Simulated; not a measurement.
# TmH2, HSE06: a self-consistent calculation at fixed positions

Program: an electronic-structure code (development build), plane waves with its own PAW datasets. The cell is a known structure type with other elements put in, at an estimated volume. It was generated, and needn't be a real material.

## Input

Lengths are in Å, energies in eV and positions fractional. Keys for the starting density, mixing and convergence are left out.

```yaml
crystal:
  lattice:
    - [0.0, 2.642088, 2.642088]
    - [2.642088, 0.0, 2.642088]
    - [2.642088, 2.642088, 0.0]
  atoms:
    - { symbol: Tm, position: [0.0, 0.0, 0.0] }
    - { symbol: H, position: [0.25, 0.25, 0.25] }
    - { symbol: H, position: [0.75, 0.75, 0.75] }
kpoints:
  mp_grid: { grid: [4, 4, 4], shift: [0, 0, 0] }
magnetization:
  spin_polarized: false
scf:
  occupations: { method: fermi_dirac, width: 0.0193 }
hamiltonian:
  pseudopotentials: { kind: paw }
  xc: hse06
basis:
  ecutwfc: 420
```

## Result

The hybrid ran on the mesh above. Its free energy and density were then corrected to a 6×6×6 mesh, by adding the change that a PBE run showed between the two meshes.

- Free energy: -12942.5051 eV per cell, -4314.1684 eV per atom (its zero depends on the PAW datasets)
- Valence electrons: 25
- Spin: not polarised

Electrons near each atom are the smooth valence density's integral over a sphere (radii in Å: Tm 1.40, H 0.66). The spheres may overlap, only waves up to 11 Å⁻¹ are summed, and the values aren't ionic charges.

| Atom | Electrons |
|---|---|
| Tm 1 | 20.83 |
| H 2 | 0.69 |
| H 3 | 0.69 |

Long-wave Fourier components of the smooth valence density, as its integral over the cell times exp(-iG·r), in electrons:

| h k l | d, Å | Re | Im |
|---|---|---|---|
| 0 0 1 | 3.051 | 15.8 | 0.00 |
| 0 1 0 | 3.051 | 15.8 | 0.00 |
| 1 0 0 | 3.051 | 15.8 | 0.00 |
| 1 1 1 | 3.051 | 15.8 | 0.00 |
| 0 1 1 | 2.642 | 13.2 | 0.00 |
| 1 0 1 | 2.642 | 13.2 | 0.00 |
| 1 1 0 | 2.642 | 13.2 | 0.00 |
| 0 1 -1 | 1.868 | 11.7 | 0.00 |
| 1 0 -1 | 1.868 | 11.7 | 0.00 |
| 1 1 2 | 1.868 | 11.7 | 0.00 |
| 1 2 1 | 1.868 | 11.7 | 0.00 |
| 1 -1 0 | 1.868 | 11.7 | 0.00 |
| 2 1 1 | 1.868 | 11.7 | 0.00 |
| 1 1 -1 | 1.593 | 8.90 | 0.00 |

A later search on this cell and these settings reached a state 147 meV per atom lower, so the state above isn't the ground state.
